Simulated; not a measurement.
# CaF6Pd, BLYP: a self-consistent calculation at fixed positions

Program: an electronic-structure code (development build), plane waves with its own PAW datasets. The cell is strained, with displaced atoms. It was generated, and needn't be a real material.

## Input

Lengths are in Å, energies in eV and positions fractional. Keys for the starting density, mixing and convergence are left out.

```yaml
crystal:
  lattice:
    - [2.668001, 4.581546, 0.003824]
    - [-2.628506, 4.558743, -0.022492]
    - [-2.617012, 1.501877, 4.961562]
  atoms:
    - { symbol: Ca, position: [0.500727, 0.980568, 0.501515] }
    - { symbol: F, position: [0.2354, 0.817447, 0.822405] }
    - { symbol: F, position: [0.885724, 0.492426, 0.776959] }
    - { symbol: F, position: [0.70651, 0.037154, 0.866306] }
    - { symbol: F, position: [0.753388, 0.145513, 0.234325] }
    - { symbol: F, position: [0.092479, 0.5677, 0.181467] }
    - { symbol: F, position: [0.379214, 0.867045, 0.229375] }
    - { symbol: Pd, position: [0.984465, 0.001098, 0.990798] }
kpoints:
  mp_grid: { grid: [4, 5, 4], shift: [0.5, 0.5, 0.0] }
magnetization:
  spin_polarized: false
scf:
  occupations: { method: fermi_dirac }
  lower_state_search: "off"
hamiltonian:
  pseudopotentials: { kind: paw }
  xc: blyp
basis:
  ecutwfc: 420
```

## Result

- Free energy: -13672.7696 eV per cell, -1709.0962 eV per atom (its zero depends on the PAW datasets)
- Energy extrapolated to zero smearing: -13672.7695 eV per cell
- Valence electrons: 70
- k-points at the start of the run: 40
- Spin: not polarised

Electrons near each atom are the smooth valence density's integral over a sphere (radii in Å: Ca 1.40, F 0.96, Pd 1.40). The spheres may overlap, only waves up to 11 Å⁻¹ are summed, and the values aren't ionic charges.

| Atom | Electrons |
|---|---|
| Ca 1 | 8.60 |
| F 2 | 6.75 |
| F 3 | 6.69 |
| F 4 | 7.18 |
| F 5 | 6.68 |
| F 6 | 6.76 |
| F 7 | 6.70 |
| Pd 8 | 19.55 |

Long-wave Fourier components of the smooth valence density, as its integral over the cell times exp(-iG·r), in electrons:

| h k l | d, Å | Re | Im |
|---|---|---|---|
| 0 0 1 | 4.978 | 19.5 | -0.97 |
| 1 0 0 | 4.404 | 11.2 | 3.84 |
| 1 1 0 | 4.375 | 9.83 | 2.92 |
| 0 1 1 | 4.353 | 7.76 | 0.30 |
| 0 1 0 | 3.913 | 24.5 | 6.86 |
| 1 0 -1 | 3.905 | 25.4 | -2.44 |
| 1 1 1 | 3.891 | 24.1 | 5.37 |
| 1 0 1 | 2.908 | 14.1 | 5.26 |
| 1 1 -1 | 2.897 | 13.8 | 6.00 |
| 0 1 2 | 2.875 | 15.1 | 5.25 |
| 2 1 0 | 2.651 | 2.23 | 3.74 |
| 1 -1 -1 | 2.648 | 1.56 | -1.91 |
| 1 2 1 | 2.631 | -0.78 | 3.47 |
| 0 1 -1 | 2.512 | 8.25 | 2.45 |

This state isn't known to be the ground state.
